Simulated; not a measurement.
# Ge2ThRu2, a composed functional: a self-consistent calculation at fixed positions

Program: an electronic-structure code (development build), plane waves with its own PAW datasets. The cell is a known structure type with other elements put in, then strained and with its atoms displaced. It was generated, and needn't be a real material.

## Input

Lengths are in Å, energies in eV and positions fractional. Keys for the starting density, mixing and convergence are left out.

```yaml
crystal:
  lattice:
    - [0.006874, 4.356999, -0.016191]
    - [4.378283, 0.006874, 0.01826]
    - [2.171275, 2.200826, -5.066507]
  atoms:
    - { symbol: Ge, position: [0.380487, 0.380544, 0.250693] }
    - { symbol: Ge, position: [0.619959, 0.620644, 0.743034] }
    - { symbol: Th, position: [0.998172, 0.993892, 0.991813] }
    - { symbol: Ru, position: [0.743774, 0.24005, 0.497979] }
    - { symbol: Ru, position: [0.245285, 0.752257, 0.505083] }
kpoints:
  mp_grid: { grid: [5, 5, 4], shift: [0.0, 0.5, 0.0] }
magnetization:
  spin_polarized: false
scf:
  occupations: { method: fermi_dirac }
  lower_state_search: "off"
hamiltonian:
  pseudopotentials: { kind: paw }
  xc: { exchange: r2scan, correlation: pbesol }
basis:
  ecutwfc: 500
```

## Result

- Free energy: -33676.8655 eV per cell, -6735.3731 eV per atom (its zero depends on the PAW datasets)
- Energy extrapolated to zero smearing: -33676.8312 eV per cell
- Valence electrons: 72
- k-points at the start of the run: 51
- Spin: not polarised

Electrons near each atom are the smooth valence density's integral over a sphere (radii in Å: Ge 1.40, Th 1.40, Ru 1.40). The spheres may overlap, only waves up to 11 Å⁻¹ are summed, and the values aren't ionic charges.

| Atom | Electrons |
|---|---|
| Ge 1 | 13.33 |
| Ge 2 | 13.38 |
| Th 3 | 8.43 |
| Ru 4 | 15.23 |
| Ru 5 | 15.23 |

Long-wave Fourier components of the smooth valence density, as the integral over the cell of the density times exp(-iG·r), in electrons:

| h k l | d, Å | Re | Im |
|---|---|---|---|
| 0 0 1 | 5.067 | -19.6 | 0.65 |
| 0 1 0 | 4.032 | -9.30 | 0.32 |
| 1 0 1 | 4.014 | -8.17 | 0.13 |
| 0 1 1 | 4.007 | -10.3 | 0.29 |
| 1 0 0 | 3.992 | -10.4 | 0.09 |
| 1 1 1 | 3.093 | 3.68 | -0.29 |
| 1 -1 0 | 3.083 | 3.72 | -0.27 |
| 0 1 -1 | 2.686 | 15.3 | -0.35 |
| 1 0 2 | 2.679 | 15.8 | 0.85 |
| 0 1 2 | 2.664 | 17.9 | 0.90 |
| 1 0 -1 | 2.660 | 15.1 | -0.39 |
| 1 -1 1 | 2.647 | 19.4 | 0.07 |
| 1 1 0 | 2.641 | 20.9 | 1.13 |
| 1 1 2 | 2.639 | 17.7 | 1.02 |

This state isn't known to be the ground state.
